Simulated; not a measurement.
# MgS, BLYP: a self-consistent calculation at fixed positions

Program: an electronic-structure code (development build), plane waves with its own PAW datasets. The cell is a known structure type with other elements put in, at an estimated volume. It was generated, and needn't be a real material.

## Input

Lengths are in Å, energies in eV and positions fractional. Keys for the starting density, mixing and convergence are left out.

```yaml
crystal:
  lattice:
    - [0.0, 2.594194, 2.594194]
    - [2.594194, 0.0, 2.594194]
    - [2.594194, 2.594194, 0.0]
  atoms:
    - { symbol: Mg, position: [0.0, 0.0, 0.0] }
    - { symbol: S, position: [0.5, 0.5, 0.5] }
kpoints:
  mp_grid: { grid: [6, 6, 6], shift: [0.0, 0.0, 0.0] }
magnetization:
  spin_polarized: false
scf:
  occupations: { method: fermi_dirac }
  lower_state_search: "off"
hamiltonian:
  pseudopotentials: { kind: paw }
  xc: blyp
basis:
  ecutwfc: 420
```

## Result

- Free energy: -2836.4504 eV per cell, -1418.2252 eV per atom (its zero depends on the PAW datasets)
- Energy extrapolated to zero smearing: -2836.4504 eV per cell
- Valence electrons: 16
- k-points at the start of the run: 16
- Spin: not polarised

Electrons near each atom are the smooth valence density's integral over a sphere (radii in Å: Mg 1.40, S 1.32). The spheres may overlap, only waves up to 11 Å⁻¹ are summed, and the values aren't ionic charges.

| Atom | Electrons |
|---|---|
| Mg 1 | 8.97 |
| S 2 | 5.53 |

Long-wave Fourier components of the smooth valence density, as its integral over the cell times exp(-iG·r), in electrons:

| h k l | d, Å | Re | Im |
|---|---|---|---|
| 0 1 0 | 2.995 | 4.33 | 0.00 |
| 1 0 0 | 2.995 | 4.33 | 0.00 |
| 1 1 1 | 2.995 | 4.33 | 0.00 |
| 0 0 1 | 2.995 | 4.33 | 0.00 |
| 0 1 1 | 2.594 | 8.64 | 0.00 |
| 1 0 1 | 2.594 | 8.64 | 0.00 |
| 1 1 0 | 2.594 | 8.64 | 0.00 |
| 1 -1 0 | 1.834 | 5.91 | 0.00 |
| 1 2 1 | 1.834 | 5.91 | 0.00 |
| 2 1 1 | 1.834 | 5.91 | 0.00 |
| 0 1 -1 | 1.834 | 5.91 | 0.00 |
| 1 0 -1 | 1.834 | 5.91 | 0.00 |
| 1 1 2 | 1.834 | 5.91 | 0.00 |
| 0 2 1 | 1.564 | 4.76 | 0.00 |

This state isn't known to be the ground state.
